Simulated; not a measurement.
# B4Co12, a composed functional: a self-consistent calculation at fixed positions

Program: an electronic-structure code (development build), plane waves with its own PAW datasets. The cell matches entry 1511066 of the Crystallography Open Database, at 0.989 times its volume per atom.

## Input

Lengths are in Å, energies in eV and positions fractional. Keys for the starting density, mixing and convergence are left out.

```yaml
crystal:
  lattice:
    - [4.391898, 0.0, 0.0]
    - [0.0, 5.205914, 0.0]
    - [0.0, 0.0, 5.191965]
  atoms:
    - { symbol: B, position: [0.43, 0.89, 0.25] }
    - { symbol: B, position: [0.57, 0.11, 0.75] }
    - { symbol: B, position: [0.93, 0.61, 0.75] }
    - { symbol: B, position: [0.07, 0.39, 0.25] }
    - { symbol: Co, position: [0.866, 0.028, 0.25] }
    - { symbol: Co, position: [0.134, 0.972, 0.75] }
    - { symbol: Co, position: [0.366, 0.472, 0.75] }
    - { symbol: Co, position: [0.634, 0.528, 0.25] }
    - { symbol: Co, position: [0.347, 0.178, 0.061] }
    - { symbol: Co, position: [0.653, 0.822, 0.561] }
    - { symbol: Co, position: [0.847, 0.322, 0.939] }
    - { symbol: Co, position: [0.153, 0.678, 0.439] }
    - { symbol: Co, position: [0.653, 0.822, 0.939] }
    - { symbol: Co, position: [0.347, 0.178, 0.439] }
    - { symbol: Co, position: [0.153, 0.678, 0.061] }
    - { symbol: Co, position: [0.847, 0.322, 0.561] }
kpoints:
  mp_grid: { grid: [4, 4, 4], shift: [0.5, 0.0, 0.5] }
magnetization:
  spin_polarized: false
scf:
  occupations: { method: fermi_dirac }
  lower_state_search: "off"
hamiltonian:
  pseudopotentials: { kind: paw }
  xc: { exchange: r2scan, correlation: pbesol }
basis:
  ecutwfc: 500
```

## Result

- Free energy: -62244.1454 eV per cell, -3890.2591 eV per atom (its zero depends on the PAW datasets)
- Energy extrapolated to zero smearing: -62243.8118 eV per cell
- Valence electrons: 216
- k-points at the start of the run: 12
- Spin: not polarised

Electrons near each atom are the smooth valence density's integral over a sphere (radii in Å: B 1.15, Co 1.39). The spheres may overlap, only waves up to 11 Å⁻¹ are summed, and the values aren't ionic charges.

| Atom | Electrons |
|---|---|
| B 1 | 4.29 |
| B 2 | 4.29 |
| B 3 | 4.29 |
| B 4 | 4.29 |
| Co 5 | 17.99 |
| Co 6 | 17.99 |
| Co 7 | 17.99 |
| Co 8 | 17.99 |
| Co 9 | 18.80 |
| Co 10 | 18.80 |
| Co 11 | 18.80 |
| Co 12 | 18.80 |
| Co 13 | 18.80 |
| Co 14 | 18.80 |
| Co 15 | 18.80 |
| Co 16 | 18.80 |

Long-wave Fourier components of the smooth valence density, as its integral over the cell times exp(-iG·r), in electrons:

| h k l | d, Å | Re | Im |
|---|---|---|---|
| 1 1 0 | 3.357 | 3.51 | 0.00 |
| 1 -1 0 | 3.357 | 3.51 | 0.00 |
| 1 0 1 | 3.353 | 4.19 | 0.00 |
| 1 0 -1 | 3.353 | -4.19 | 0.00 |
| 1 1 1 | 2.819 | 10.1 | 0.00 |
| 1 1 -1 | 2.819 | -10.1 | 0.00 |
| 1 -1 1 | 2.819 | -10.1 | 0.00 |
| 1 -1 -1 | 2.819 | 10.1 | 0.00 |
| 0 2 0 | 2.603 | -13.0 | 0.00 |
| 0 0 2 | 2.596 | 16.0 | 0.00 |
| 0 2 1 | 2.327 | -36.9 | 0.00 |
| 0 2 -1 | 2.327 | 36.9 | 0.00 |
| 1 2 0 | 2.239 | -42.2 | 0.00 |
| 1 -2 0 | 2.239 | 42.2 | 0.00 |

This state isn't known to be the ground state.
